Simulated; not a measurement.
# ThN, PBE: a self-consistent calculation at fixed positions

Program: an electronic-structure code (development build), plane waves with its own PAW datasets. The cell is a known structure type with other elements put in, then strained and with its atoms displaced. It was generated, and needn't be a real material.

## Input

Lengths are in Å, energies in eV and positions fractional. Keys for the starting density, mixing and convergence are left out.

```yaml
crystal:
  lattice:
    - [-0.014617, 2.602673, 2.539317]
    - [2.608904, 0.007276, 2.517423]
    - [2.635028, 2.606904, -0.018848]
  atoms:
    - { symbol: Th, position: [0.874114, 0.095369, 0.045516] }
    - { symbol: "N", position: [0.522291, 0.425911, 0.548871] }
kpoints:
  mp_grid: { grid: [6, 6, 6], shift: [0.5, 0.0, 0.5] }
magnetization:
  spin_polarized: false
scf:
  occupations: { method: fermi_dirac }
  lower_state_search: "off"
hamiltonian:
  pseudopotentials: { kind: paw }
  xc: pbe
basis:
  ecutwfc: 420
```

## Result

- Free energy: -13619.8577 eV per cell, -6809.9288 eV per atom (its zero depends on the PAW datasets)
- Energy extrapolated to zero smearing: -13619.8280 eV per cell
- Valence electrons: 17
- k-points at the start of the run: 108
- Spin: not polarised

Electrons near each atom are the smooth valence density's integral over a sphere (radii in Å: Th 1.40, N 1.02). The spheres may overlap, only waves up to 11 Å⁻¹ are summed, and the values aren't ionic charges.

| Atom | Electrons |
|---|---|
| Th 1 | 8.84 |
| N 2 | 4.96 |

Long-wave Fourier components of the smooth valence density, as its integral over the cell times exp(-iG·r), in electrons:

| h k l | d, Å | Re | Im |
|---|---|---|---|
| 0 0 1 | 3.008 | 0.41 | -0.05 |
| 1 0 0 | 3.002 | -0.73 | 3.29 |
| 1 1 1 | 2.979 | 0.34 | -0.43 |
| 0 1 0 | 2.968 | 0.05 | -3.73 |
| 0 1 1 | 2.629 | 4.89 | -1.71 |
| 1 0 1 | 2.601 | 5.20 | 0.00 |
| 1 1 0 | 2.538 | 5.35 | 1.45 |
| 1 1 2 | 1.853 | 2.24 | -0.72 |
| 1 -1 0 | 1.845 | 1.56 | -0.45 |
| 1 0 -1 | 1.840 | 2.02 | 0.80 |
| 2 1 1 | 1.817 | 2.12 | 0.12 |
| 0 1 -1 | 1.815 | 1.72 | 1.05 |
| 1 2 1 | 1.812 | 1.90 | 0.48 |
| 0 1 2 | 1.587 | -1.16 | 0.11 |

This state isn't known to be the ground state.
